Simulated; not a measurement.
# LiBr, r2SCAN0: a self-consistent calculation at fixed positions

Program: an electronic-structure code (development build), plane waves with its own PAW datasets. The cell is a known structure type with other elements put in, at an estimated volume. It was generated, and needn't be a real material.

## Input

Lengths are in Å, energies in eV and positions fractional. Keys for the starting density, mixing and convergence are left out.

```yaml
crystal:
  lattice:
    - [0.0, 2.654702, 2.654702]
    - [2.654702, 0.0, 2.654702]
    - [2.654702, 2.654702, 0.0]
  atoms:
    - { symbol: Li, position: [0.0, 0.0, 0.0] }
    - { symbol: Br, position: [0.5, 0.5, 0.5] }
kpoints:
  mp_grid: { grid: [4, 4, 4], shift: [0, 0, 0] }
magnetization:
  spin_polarized: false
scf:
  occupations: { method: fermi_dirac, width: 0.0166 }
hamiltonian:
  pseudopotentials: { kind: paw }
  xc: r2scan0
basis:
  ecutwfc: 500
```

## Result

The hybrid ran on the mesh above. Its free energy and density were then corrected to a 6×6×6 mesh, by adding the change that an r2SCAN run showed between the two meshes.

- Free energy: -3000.9445 eV per cell, -1500.4723 eV per atom (its zero depends on the PAW datasets)
- Valence electrons: 10
- k-points at the start of the run: 8
- Spin: not polarised

Electrons near each atom are the smooth valence density's integral over a sphere (radii in Å: Li 1.40, Br 1.40). The spheres may overlap, only waves up to 11 Å⁻¹ are summed, and the values aren't ionic charges.

| Atom | Electrons |
|---|---|
| Li 1 | 2.67 |
| Br 2 | 6.21 |

Long-wave Fourier components of the smooth valence density, as its integral over the cell times exp(-iG·r), in electrons:

| h k l | d, Å | Re | Im |
|---|---|---|---|
| 0 0 1 | 3.065 | -1.19 | 0.00 |
| 0 1 0 | 3.065 | -1.19 | 0.00 |
| 1 0 0 | 3.065 | -1.19 | 0.00 |
| 1 1 1 | 3.065 | -1.19 | 0.00 |
| 0 1 1 | 2.655 | 3.92 | 0.00 |
| 1 0 1 | 2.655 | 3.92 | 0.00 |
| 1 1 0 | 2.655 | 3.92 | 0.00 |
| 0 1 -1 | 1.877 | 1.92 | 0.00 |
| 1 0 -1 | 1.877 | 1.92 | 0.00 |
| 1 1 2 | 1.877 | 1.92 | 0.00 |
| 1 2 1 | 1.877 | 1.92 | 0.00 |
| 1 -1 0 | 1.877 | 1.92 | 0.00 |
| 2 1 1 | 1.877 | 1.92 | 0.00 |
| 0 1 2 | 1.601 | 1.33 | 0.00 |

This state isn't known to be the ground state.
